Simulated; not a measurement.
# Co8B2Y2, r2SCAN: a self-consistent calculation at fixed positions

Program: an electronic-structure code (development build), plane waves with its own PAW datasets. The cell is strained, with displaced atoms. It was generated, and needn't be a real material.

## Input

Lengths are in Å, energies in eV and positions fractional. Keys for the starting density, mixing and convergence are left out.

```yaml
crystal:
  lattice:
    - [4.790098, 0.048631, 0.024818]
    - [-2.352933, 4.143239, -0.056653]
    - [0.034078, -0.070149, 6.746353]
  atoms:
    - { symbol: Co, position: [0.331859, 0.667504, 0.004096] }
    - { symbol: Co, position: [0.670034, 0.336051, 0.998015] }
    - { symbol: B, position: [0.334423, 0.670134, 0.498607] }
    - { symbol: B, position: [0.668053, 0.342659, 0.503308] }
    - { symbol: "Y", position: [0.014836, 0.016581, 0.495693] }
    - { symbol: "Y", position: [0.994077, 0.994477, 0.001179] }
    - { symbol: Co, position: [0.495211, 0.002656, 0.279268] }
    - { symbol: Co, position: [0.492413, 0.498219, 0.276926] }
    - { symbol: Co, position: [0.992499, 0.486848, 0.284978] }
    - { symbol: Co, position: [0.990766, 0.496959, 0.717231] }
    - { symbol: Co, position: [0.496134, 0.497273, 0.715455] }
    - { symbol: Co, position: [0.480211, 0.988582, 0.718255] }
kpoints:
  mp_grid: { grid: [4, 4, 3], shift: [0.5, 0.0, 0.5] }
magnetization:
  spin_polarized: false
scf:
  occupations: { method: methfessel_paxton, width: 0.094 }
  lower_state_search: "off"
hamiltonian:
  pseudopotentials: { kind: paw }
  xc: r2scan
basis:
  ecutwfc: 500
```

## Result

- Free energy: -49085.4746 eV per cell, -4090.4562 eV per atom (its zero depends on the PAW datasets)
- Energy extrapolated to zero smearing: -49085.4773 eV per cell
- Valence electrons: 164
- k-points at the start of the run: 24
- Spin: not polarised

Electrons near each atom are the smooth valence density's integral over a sphere (radii in Å: Co 1.39, B 1.15, Y 1.40). The spheres may overlap, only waves up to 11 Å⁻¹ are summed, and the values aren't ionic charges.

| Atom | Electrons |
|---|---|
| Co 1 | 17.16 |
| Co 2 | 17.15 |
| B 3 | 3.31 |
| B 4 | 3.33 |
| Y 5 | 9.21 |
| Y 6 | 9.10 |
| Co 7 | 17.46 |
| Co 8 | 17.50 |
| Co 9 | 17.48 |
| Co 10 | 17.47 |
| Co 11 | 17.52 |
| Co 12 | 17.46 |

Long-wave Fourier components of the smooth valence density, as its integral over the cell times exp(-iG·r), in electrons:

| h k l | d, Å | Re | Im |
|---|---|---|---|
| 0 0 1 | 6.745 | 7.78 | -0.65 |
| 1 0 0 | 4.189 | -30.4 | -2.07 |
| 0 1 0 | 4.166 | -31.1 | -1.35 |
| 1 -1 0 | 4.116 | -31.0 | -0.90 |
| 0 1 -1 | 3.579 | -4.69 | 1.37 |
| 1 0 -1 | 3.561 | -7.16 | 1.05 |
| 1 0 1 | 3.557 | -6.61 | 1.34 |
| 1 -1 1 | 3.544 | -4.50 | -0.15 |
| 0 1 1 | 3.511 | -7.63 | 1.01 |
| 1 -1 -1 | 3.483 | -8.40 | 0.32 |
| 0 0 2 | 3.373 | -31.8 | -1.40 |
| 0 1 -2 | 2.649 | 15.9 | -0.12 |
| 1 -1 2 | 2.634 | 17.6 | -0.06 |
| 1 0 -2 | 2.629 | 19.5 | -0.83 |

This state isn't known to be the ground state.
